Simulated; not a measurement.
# Ge, PBE: a self-consistent calculation at fixed positions

Program: an electronic-structure code (development build), plane waves with its own PAW datasets. The cell is a known structure type with other elements put in, then strained and with its atoms displaced. It was generated, and needn't be a real material.

## Input

Lengths are in Å, energies in eV and positions fractional. Keys for the starting density, mixing and convergence are left out.

```yaml
crystal:
  lattice:
    - [0.048352, 2.00704, 2.067098]
    - [2.077058, 0.000558, 2.114893]
    - [2.071493, 2.049269, 0.006123]
  atoms:
    - { symbol: Ge, position: [0.950814, 0.092884, 0.022528] }
kpoints:
  mp_grid: { grid: [8, 7, 7], shift: [0.5, 0.0, 0.0] }
magnetization:
  spin_polarized: false
scf:
  occupations: { method: fermi_dirac }
  lower_state_search: "off"
hamiltonian:
  pseudopotentials: { kind: paw }
  xc: pbe
basis:
  ecutwfc: 420
```

## Result

- Free energy: -4294.5755 eV per cell, -4294.5755 eV per atom (its zero depends on the PAW datasets)
- Energy extrapolated to zero smearing: -4294.5677 eV per cell
- Valence electrons: 14
- k-points at the start of the run: 196
- Spin: not polarised

Electrons near each atom are the smooth valence density's integral over a sphere (radii in Å: Ge 1.40). The spheres may overlap, only waves up to 11 Å⁻¹ are summed, and the values aren't ionic charges.

| Atom | Electrons |
|---|---|
| Ge 1 | 12.77 |

Long-wave Fourier components of the smooth valence density, as its integral over the cell times exp(-iG·r), in electrons:

| h k l | d, Å | Re | Im |
|---|---|---|---|
| 1 1 1 | 2.394 | 7.62 | -3.37 |
| 0 1 0 | 2.392 | 6.95 | -4.59 |
| 0 0 1 | 2.385 | 8.23 | -1.17 |
| 1 0 0 | 2.320 | 7.76 | 2.48 |
| 1 1 0 | 2.087 | 7.24 | -2.04 |
| 0 1 1 | 2.049 | 5.55 | -4.91 |
| 1 0 1 | 2.027 | 7.24 | 1.22 |
| 1 2 1 | 1.482 | 3.01 | -4.68 |
| 0 1 -1 | 1.469 | 4.99 | -2.36 |
| 1 1 2 | 1.457 | 4.64 | -2.90 |
| 1 0 -1 | 1.443 | 4.87 | 2.36 |
| 2 1 1 | 1.439 | 5.37 | -0.58 |
| 1 -1 0 | 1.426 | 3.35 | 4.16 |
| 1 2 0 | 1.267 | 3.03 | -3.51 |

This state isn't known to be the ground state.
